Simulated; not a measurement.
# Sm3Pd3Zn3, r2SCAN: a self-consistent calculation at fixed positions

Program: an electronic-structure code (development build), plane waves with its own PAW datasets. The cell is a known structure type with other elements put in, at an estimated volume. It was generated, and needn't be a real material.

## Input

Lengths are in Å, energies in eV and positions fractional. Keys for the starting density, mixing and convergence are left out.

```yaml
crystal:
  lattice:
    - [7.186354, 0.0, 0.0]
    - [-3.593177, 6.223565, 0.0]
    - [0.0, 0.0, 3.545649]
  atoms:
    - { symbol: Sm, position: [0.585, 0.0, 0.5] }
    - { symbol: Sm, position: [0.415, 0.415, 0.5] }
    - { symbol: Sm, position: [0.0, 0.585, 0.5] }
    - { symbol: Pd, position: [0.0, 0.0, 0.5] }
    - { symbol: Zn, position: [0.245, 0.0, 0.0] }
    - { symbol: Zn, position: [0.755, 0.755, 0.0] }
    - { symbol: Zn, position: [0.0, 0.245, 0.0] }
    - { symbol: Pd, position: [0.3333, 0.6667, 0.0] }
    - { symbol: Pd, position: [0.6667, 0.3333, 0.0] }
kpoints:
  mp_grid: { grid: [3, 3, 5], shift: [0.0, 0.0, 0.0] }
magnetization:
  spin_polarized: false
scf:
  occupations: { method: cold, width: 0.1206 }
hamiltonian:
  pseudopotentials: { kind: paw }
  xc: r2scan
basis:
  ecutwfc: 500
```

## Result

- Free energy: -55698.3835 eV per cell, -6188.7093 eV per atom (its zero depends on the PAW datasets)
- Energy extrapolated to zero smearing: -55698.4292 eV per cell
- Valence electrons: 138
- k-points at the start of the run: 23 (the crystal's symmetry wasn't imposed)
- Spin: not polarised

Electrons near each atom are the smooth valence density's integral over a sphere (radii in Å: Sm 1.40, Pd 1.40, Zn 1.40). The spheres may overlap, only waves up to 11 Å⁻¹ are summed, and the values aren't ionic charges.

| Atom | Electrons |
|---|---|
| Sm 1 | 13.94 |
| Sm 2 | 13.94 |
| Sm 3 | 13.94 |
| Pd 4 | 17.64 |
| Zn 5 | 11.53 |
| Zn 6 | 11.53 |
| Zn 7 | 11.53 |
| Pd 8 | 17.61 |
| Pd 9 | 17.61 |

Long-wave Fourier components of the smooth valence density, as its integral over the cell times exp(-iG·r), in electrons:

| h k l | d, Å | Re | Im |
|---|---|---|---|
| 1 0 0 | 6.224 | 1.85 | 0.00 |
| 1 -1 0 | 6.224 | 1.83 | 0.00 |
| 0 1 0 | 6.224 | 1.85 | 0.00 |
| 2 -1 0 | 3.593 | 18.4 | -1.24 |
| 1 1 0 | 3.593 | 18.4 | 1.25 |
| 1 -2 0 | 3.593 | 18.4 | 1.25 |
| 0 0 1 | 3.546 | 10.6 | 0.00 |
| 2 0 0 | 3.112 | 9.04 | 0.00 |
| 2 -2 0 | 3.112 | 9.07 | -0.01 |
| 0 2 0 | 3.112 | 9.04 | 0.00 |
| 1 0 1 | 3.081 | -8.38 | 0.00 |
| 1 0 -1 | 3.081 | -8.38 | 0.00 |
| 1 -1 1 | 3.081 | -8.39 | 0.01 |
| 1 -1 -1 | 3.081 | -8.39 | 0.01 |

This state isn't known to be the ground state.
